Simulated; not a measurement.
# CdHgPt2, a composed functional: a self-consistent calculation at fixed positions

Program: an electronic-structure code (development build), plane waves with its own PAW datasets. The cell is a known structure type with other elements put in, at an estimated volume. It was generated, and needn't be a real material.

## Input

Lengths are in Å, energies in eV and positions fractional. Keys for the starting density, mixing and convergence are left out.

```yaml
crystal:
  lattice:
    - [3.18628, 1.853875, 0.0]
    - [3.18628, -1.853875, 0.0]
    - [0.138783, 0.0, -6.309812]
  atoms:
    - { symbol: Cd, position: [0.0, 0.0, 0.0] }
    - { symbol: Hg, position: [0.5, 0.5, 0.5] }
    - { symbol: Pt, position: [0.3343, 0.3343, 0.2067] }
    - { symbol: Pt, position: [0.6657, 0.6657, 0.7933] }
kpoints:
  mp_grid: { grid: [6, 6, 3], shift: [0.0, 0.0, 0.0] }
magnetization:
  spin_polarized: false
scf:
  occupations: { method: fermi_dirac }
  lower_state_search: "off"
hamiltonian:
  pseudopotentials: { kind: paw }
  xc: { exchange: r2scan, correlation: pbesol }
basis:
  ecutwfc: 500
```

## Result

- Free energy: -47213.9461 eV per cell, -11803.4865 eV per atom (its zero depends on the PAW datasets)
- Energy extrapolated to zero smearing: -47213.9213 eV per cell
- Valence electrons: 76
- k-points at the start of the run: 34
- Spin: not polarised

Electrons near each atom are the smooth valence density's integral over a sphere (radii in Å: Cd 1.40, Hg 1.40, Pt 1.40). The spheres may overlap, only waves up to 11 Å⁻¹ are summed, and the values aren't ionic charges.

| Atom | Electrons |
|---|---|
| Cd 1 | 19.43 |
| Hg 2 | 19.50 |
| Pt 3 | 17.56 |
| Pt 4 | 17.56 |

Long-wave Fourier components of the smooth valence density, as its integral over the cell times exp(-iG·r), in electrons:

| h k l | d, Å | Re | Im |
|---|---|---|---|
| 0 0 1 | 6.310 | 8.86 | 0.00 |
| 0 1 0 | 3.205 | -10.9 | 0.00 |
| 1 0 0 | 3.205 | -10.9 | 0.00 |
| 1 1 0 | 3.186 | 15.9 | 0.00 |
| 0 0 2 | 3.155 | 7.29 | 0.00 |
| 0 1 1 | 2.870 | 4.80 | 0.00 |
| 1 0 1 | 2.870 | 4.80 | 0.00 |
| 1 1 1 | 2.869 | 15.9 | 0.00 |
| 0 1 -1 | 2.845 | 39.3 | 0.00 |
| 1 0 -1 | 2.845 | 39.3 | 0.00 |
| 1 1 -1 | 2.819 | -19.0 | 0.00 |
| 1 1 2 | 2.267 | 33.7 | 0.00 |
| 0 1 2 | 2.261 | 1.10 | 0.00 |
| 1 0 2 | 2.261 | 1.10 | 0.00 |

This state isn't known to be the ground state.
